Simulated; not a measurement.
# In2Te4K2, r2SCAN: a self-consistent calculation at fixed positions

Program: an electronic-structure code (development build), plane waves with its own PAW datasets. The cell is a known structure type with other elements put in, at an estimated volume, with no exact symmetry. It was generated, and needn't be a real material.

## Input

Lengths are in Å, energies in eV and positions fractional. Keys for the starting density, mixing and convergence are left out.

```yaml
crystal:
  lattice:
    - [-4.1284525, 4.15852574, 3.63538982]
    - [4.12619617, -4.12243825, 3.59118409]
    - [4.1333648, 4.12735154, -3.59378466]
  atoms:
    - { symbol: In, position: [0.763591, 0.30581, 0.540236] }
    - { symbol: In, position: [0.240421, 0.730608, 0.499101] }
    - { symbol: Te, position: [0.64672, 0.158802, 0.878632] }
    - { symbol: Te, position: [0.164643, 0.315985, 0.46512] }
    - { symbol: Te, position: [0.340251, 0.843498, 0.165806] }
    - { symbol: Te, position: [0.784589, 0.628412, 0.498354] }
    - { symbol: K, position: [0.251938, 0.280331, 0.029728] }
    - { symbol: K, position: [0.717835, 0.749307, 0.971925] }
kpoints:
  mp_grid: { grid: [4, 4, 3], shift: [0.5, 0.5, 0.0] }
magnetization:
  spin_polarized: false
scf:
  occupations: { method: fermi_dirac, width: 0.0323 }
  lower_state_search: "off"
hamiltonian:
  pseudopotentials: { kind: paw }
  xc: r2scan
basis:
  ecutwfc: 500
```

## Result

- Free energy: -42292.2591 eV per cell, -5286.5324 eV per atom (its zero depends on the PAW datasets)
- Energy extrapolated to zero smearing: -42292.2591 eV per cell
- Valence electrons: 108
- k-points at the start of the run: 24
- Spin: not polarised

Electrons near each atom are the smooth valence density's integral over a sphere (radii in Å: In 1.40, Te 1.40, K 1.40). The spheres may overlap, only waves up to 11 Å⁻¹ are summed, and the values aren't ionic charges.

| Atom | Electrons |
|---|---|
| In 1 | 11.73 |
| In 2 | 11.54 |
| Te 3 | 14.18 |
| Te 4 | 14.26 |
| Te 5 | 14.20 |
| Te 6 | 14.47 |
| K 7 | 7.87 |
| K 8 | 7.87 |

Long-wave Fourier components of the smooth valence density, as the integral over the cell of the density times exp(-iG·r), in electrons:

| h k l | d, Å | Re | Im |
|---|---|---|---|
| 0 0 1 | 5.853 | -17.2 | -2.90 |
| 1 -1 0 | 5.846 | -18.7 | -0.95 |
| 1 0 0 | 5.473 | -5.59 | 0.74 |
| 1 0 -1 | 5.440 | 2.73 | 1.32 |
| 0 1 0 | 5.437 | -6.29 | -2.00 |
| 0 1 -1 | 5.419 | 12.2 | -0.17 |
| 1 -1 1 | 4.143 | 5.64 | 2.05 |
| 1 -1 -1 | 4.130 | -0.44 | 5.52 |
| 1 1 -1 | 3.613 | 12.4 | 8.17 |
| 1 0 1 | 3.308 | -35.8 | -0.42 |
| 2 -1 0 | 3.307 | 32.0 | 3.74 |
| 0 1 1 | 3.297 | 31.9 | -1.34 |
| 2 -1 -1 | 3.296 | -27.4 | -2.34 |
| 1 0 -2 | 3.287 | 21.3 | 5.33 |

This state isn't known to be the ground state.
